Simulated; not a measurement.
# AgMgSb, PBE: a self-consistent calculation at fixed positions

Program: an electronic-structure code (development build), plane waves with its own PAW datasets. The cell is a slab in vacuum. It was generated, and needn't be a real material.

## Input

Lengths are in Å, energies in eV and positions fractional. Keys for the starting density, mixing and convergence are left out.

```yaml
crystal:
  lattice:
    - [4.810795, 0.0, 0.0]
    - [2.410175, 4.164319, 0.0]
    - [0.0, 0.0, 18.94106053]
  atoms:
    - { symbol: Ag, position: [0.405331, 0.41776, 0.50361088] }
    - { symbol: Mg, position: [0.727795, 0.75194, 0.55123949] }
    - { symbol: Sb, position: [0.079397, 0.075541, 0.44876051] }
kpoints:
  mp_grid: { grid: [4, 4, 1], shift: [0.5, 0.5, 0.0] }
magnetization:
  spin_polarized: false
scf:
  occupations: { method: fermi_dirac }
  lower_state_search: "off"
hamiltonian:
  pseudopotentials: { kind: paw }
  xc: pbe
efield:
  axis: 3
  dipole_correction: true
  amplitude: 0.028
basis:
  ecutwfc: 420
```

## Result

- Free energy: -15997.8831 eV per cell, -5332.6277 eV per atom (its zero depends on the PAW datasets)
- Energy extrapolated to zero smearing: -15997.8476 eV per cell
- Valence electrons: 44
- k-points at the start of the run: 8
- Spin: not polarised

Electrons near each atom are the smooth valence density's integral over a sphere (radii in Å: Ag 1.40, Mg 1.40, Sb 1.40). The spheres may overlap, only waves up to 11 Å⁻¹ are summed, and the values aren't ionic charges.

| Atom | Electrons |
|---|---|
| Ag 1 | 17.99 |
| Mg 2 | 8.69 |
| Sb 3 | 12.93 |

Long-wave Fourier components of the smooth valence density, as the integral over the cell of the density times exp(-iG·r), in electrons:

| h k l | d, Å | Re | Im |
|---|---|---|---|
| 0 0 1 | 18.941 | -42.2 | -1.18 |
| 0 0 2 | 9.470 | 37.0 | 1.98 |
| 0 0 3 | 6.314 | -29.8 | -2.19 |
| 0 0 4 | 4.735 | 21.7 | 1.79 |
| 1 1 0 | 4.168 | 5.11 | 3.46 |
| 0 1 0 | 4.164 | -3.26 | -4.67 |
| 1 0 0 | 4.164 | -3.96 | -5.98 |
| 1 1 1 | 4.071 | -7.91 | -8.13 |
| 1 1 -1 | 4.071 | -2.27 | 0.23 |
| 0 1 1 | 4.067 | -0.09 | 1.40 |
| 0 1 -1 | 4.067 | 7.57 | 8.03 |
| 1 0 1 | 4.067 | 0.52 | 2.37 |
| 1 0 -1 | 4.067 | 8.23 | 9.63 |
| 1 1 2 | 3.815 | 10.2 | 13.0 |

This state isn't known to be the ground state.
